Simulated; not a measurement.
# AuGd2Si4Al6, r2SCAN: a self-consistent calculation at fixed positions

Program: an electronic-structure code (development build), plane waves with its own PAW datasets. The cell is a slab in vacuum. It was generated, and needn't be a real material.

## Input

Lengths are in Å, energies in eV and positions fractional. Keys for the starting density, mixing and convergence are left out.

```yaml
crystal:
  lattice:
    - [7.267699, 0.0, 0.0]
    - [1.176879, 17.346495, 0.0]
    - [0.0, 0.0, 18.90406319]
  atoms:
    - { symbol: Au, position: [0.632262, 0.991288, 0.52816314] }
    - { symbol: Gd, position: [0.408569, 0.30063, 0.44963879] }
    - { symbol: Gd, position: [0.342694, 0.69118, 0.49331049] }
    - { symbol: Si, position: [0.050914, 0.403143, 0.4597791] }
    - { symbol: Si, position: [0.697511, 0.588779, 0.4796738] }
    - { symbol: Si, position: [0.261102, 0.189148, 0.55036122] }
    - { symbol: Si, position: [0.99815, 0.788975, 0.5027683] }
    - { symbol: Al, position: [0.72033, 0.440504, 0.46196031] }
    - { symbol: Al, position: [0.031024, 0.552049, 0.47669764] }
    - { symbol: Al, position: [0.290075, 0.036542, 0.53158964] }
    - { symbol: Al, position: [0.966961, 0.944204, 0.5215332] }
    - { symbol: Al, position: [0.603996, 0.144832, 0.54555087] }
    - { symbol: Al, position: [0.6588, 0.840542, 0.51080641] }
kpoints:
  mp_grid: { grid: [3, 1, 1], shift: [0.0, 0.0, 0.0] }
magnetization:
  spin_polarized: false
scf:
  occupations: { method: fermi_dirac }
hamiltonian:
  pseudopotentials: { kind: paw }
  xc: r2scan
efield:
  axis: 3
  dipole_correction: true
basis:
  ecutwfc: 500
```

## Result

- Free energy: -37625.0988 eV per cell, -2894.2384 eV per atom (its zero depends on the PAW datasets)
- Energy extrapolated to zero smearing: -37624.8914 eV per cell
- Valence electrons: 89
- k-points at the start of the run: 2
- Spin: not polarised

Electrons near each atom are the smooth valence density's integral over a sphere (radii in Å: Au 1.40, Gd 1.40, Si 1.40, Al 1.40). The spheres may overlap, only waves up to 11 Å⁻¹ are summed, and the values aren't ionic charges.

| Atom | Electrons |
|---|---|
| Au 1 | 17.91 |
| Gd 2 | 15.76 |
| Gd 3 | 15.74 |
| Si 4 | 3.02 |
| Si 5 | 3.01 |
| Si 6 | 2.95 |
| Si 7 | 2.96 |
| Al 8 | 1.88 |
| Al 9 | 1.85 |
| Al 10 | 1.77 |
| Al 11 | 1.79 |
| Al 12 | 1.74 |
| Al 13 | 1.78 |

Long-wave Fourier components of the smooth valence density, as its integral over the cell times exp(-iG·r), in electrons:

| h k l | d, Å | Re | Im |
|---|---|---|---|
| 0 0 1 | 18.904 | -85.0 | -2.15 |
| 0 1 0 | 17.346 | 6.18 | 1.13 |
| 0 1 1 | 12.781 | -9.45 | 7.09 |
| 0 1 -1 | 12.781 | -2.75 | -11.4 |
| 0 0 2 | 9.452 | 74.2 | 3.92 |
| 0 2 0 | 8.673 | -4.05 | 0.66 |
| 0 1 2 | 8.300 | 12.1 | -11.8 |
| 0 1 -2 | 8.300 | -0.40 | 21.7 |
| 0 2 1 | 7.883 | 7.70 | 5.63 |
| 0 2 -1 | 7.883 | -0.14 | -6.09 |
| 1 0 0 | 7.251 | -27.9 | -6.70 |
| 1 1 0 | 6.857 | -9.50 | 22.6 |
| 1 0 1 | 6.770 | 22.9 | 7.42 |
| 1 0 -1 | 6.770 | 30.8 | 5.34 |

This state isn't known to be the ground state.
